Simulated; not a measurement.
# TmTe, r2SCAN: a self-consistent calculation at fixed positions

Program: an electronic-structure code (development build), plane waves with its own PAW datasets. The cell is a known structure type with other elements put in, at an estimated volume. It was generated, and needn't be a real material.

## Input

Lengths are in Å, energies in eV and positions fractional. Keys for the starting density, mixing and convergence are left out.

```yaml
crystal:
  lattice:
    - [0.0, 3.1343504, 3.1343504]
    - [3.1343504, 0.0, 3.1343504]
    - [3.1343504, 3.1343504, 0.0]
  atoms:
    - { symbol: Tm, position: [0.0, 0.0, 0.0], spin: 1.0 }
    - { symbol: Te, position: [0.5, 0.5, 0.5] }
kpoints:
  mp_grid: { grid: [5, 5, 5], shift: [0.0, 0.0, 0.0] }
magnetization:
  spin_polarized: true
scf:
  occupations: { method: fermi_dirac, width: 0.0496 }
hamiltonian:
  pseudopotentials: { kind: paw }
  xc: r2scan
basis:
  ecutwfc: 500
```

## Result

- Free energy: -19921.1993 eV per cell, -9960.5996 eV per atom (its zero depends on the PAW datasets)
- Energy extrapolated to zero smearing: -19921.1865 eV per cell
- Valence electrons: 39
- k-points at the start of the run: 63 (the crystal's symmetry wasn't imposed)
- Spin: collinear
- Total spin moment of the cell: about 1.2 μB

Electrons near each atom are the smooth valence density's integral over a sphere (radii in Å: Tm 1.40, Te 1.40). The spheres may overlap, only waves up to 11 Å⁻¹ are summed, and the values aren't ionic charges. The spin moments are the program's own, from other spheres that don't overlap.

| Atom | Electrons | Spin moment, μB |
|---|---|---|
| Tm 1 | 20.84 | 1.22 |
| Te 2 | 14.38 | -0.01 |

Long-wave Fourier components of the smooth valence density, as its integral over the cell times exp(-iG·r), in electrons:

| h k l | d, Å | Re | Im |
|---|---|---|---|
| 0 0 1 | 3.619 | 6.39 | 0.00 |
| 0 1 0 | 3.619 | 6.39 | 0.00 |
| 1 0 0 | 3.619 | 6.39 | 0.00 |
| 1 1 1 | 3.619 | 6.39 | 0.00 |
| 0 1 1 | 3.134 | 26.0 | 0.00 |
| 1 0 1 | 3.134 | 26.0 | 0.00 |
| 1 1 0 | 3.134 | 26.0 | 0.00 |
| 0 1 -1 | 2.216 | 19.6 | 0.00 |
| 1 0 -1 | 2.216 | 19.6 | 0.00 |
| 1 1 2 | 2.216 | 19.6 | 0.00 |
| 1 -1 0 | 2.216 | 19.6 | 0.00 |
| 1 2 1 | 2.216 | 19.6 | 0.00 |
| 2 1 1 | 2.216 | 19.6 | 0.00 |
| 1 1 -1 | 1.890 | 5.64 | 0.00 |

This state isn't known to be the ground state. An open f shell has many self-consistent states, and a run often ends in a higher one.
